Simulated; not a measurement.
# RbBi4As3, PBE: a self-consistent calculation at fixed positions

Program: an electronic-structure code (development build), plane waves with its own PAW datasets. The cell is a known structure type with other elements put in, then strained and with its atoms displaced. It was generated, and needn't be a real material.

## Input

Lengths are in Å, energies in eV and positions fractional. Keys for the starting density, mixing and convergence are left out.

```yaml
crystal:
  lattice:
    - [4.704644, -0.126883, -0.164857]
    - [-2.462206, 4.338136, 0.036942]
    - [-2.84262, 1.343802, 13.434389]
  atoms:
    - { symbol: Rb, position: [0.568295, 0.52127, 0.504772] }
    - { symbol: Bi, position: [0.106396, 0.91006, 0.280362] }
    - { symbol: Bi, position: [0.91263, 0.132284, 0.742308] }
    - { symbol: Bi, position: [0.304628, 0.722024, 0.901419] }
    - { symbol: Bi, position: [0.712098, 0.373057, 0.0917] }
    - { symbol: As, position: [0.234732, 0.745909, 0.695545] }
    - { symbol: As, position: [0.707019, 0.224021, 0.291939] }
    - { symbol: As, position: [0.029231, 0.029777, 0.001997] }
kpoints:
  mp_grid: { grid: [5, 4, 2], shift: [0.5, 0.5, 0.0] }
magnetization:
  spin_polarized: false
scf:
  occupations: { method: methfessel_paxton, width: 0.0353 }
  lower_state_search: "off"
hamiltonian:
  pseudopotentials: { kind: paw }
  xc: pbe
basis:
  ecutwfc: 420
```

## Result

- Free energy: -67420.1780 eV per cell, -8427.5222 eV per atom (its zero depends on the PAW datasets)
- Energy extrapolated to zero smearing: -67420.1780 eV per cell
- Valence electrons: 114
- k-points at the start of the run: 20
- Spin: not polarised

Electrons near each atom are the smooth valence density's integral over a sphere (radii in Å: Rb 1.40, Bi 1.40, As 1.40). The spheres may overlap, only waves up to 11 Å⁻¹ are summed, and the values aren't ionic charges.

| Atom | Electrons |
|---|---|
| Rb 1 | 7.45 |
| Bi 2 | 12.93 |
| Bi 3 | 12.84 |
| Bi 4 | 12.76 |
| Bi 5 | 12.80 |
| As 6 | 14.06 |
| As 7 | 14.17 |
| As 8 | 13.85 |

Long-wave Fourier components of the smooth valence density, as its integral over the cell times exp(-iG·r), in electrons:

| h k l | d, Å | Re | Im |
|---|---|---|---|
| 0 0 1 | 13.340 | 17.8 | 0.48 |
| 0 0 2 | 6.670 | -16.8 | 1.41 |
| 0 0 3 | 4.447 | 28.3 | 0.40 |
| 0 1 0 | 4.256 | 14.6 | -0.59 |
| 1 -1 -1 | 4.207 | 29.0 | 3.96 |
| 0 1 1 | 4.155 | -12.1 | -3.83 |
| 1 -1 0 | 4.077 | -15.4 | -6.99 |
| 1 0 -1 | 3.998 | -11.0 | -5.96 |
| 1 0 0 | 3.973 | 15.3 | -0.88 |
| 0 1 -1 | 3.962 | 26.5 | -1.29 |
| 1 -1 -2 | 3.951 | 34.0 | -1.29 |
| 0 1 2 | 3.730 | -17.7 | 10.2 |
| 1 0 -2 | 3.701 | -16.0 | 1.91 |
| 1 -1 1 | 3.650 | -24.0 | -2.57 |

This state isn't known to be the ground state.
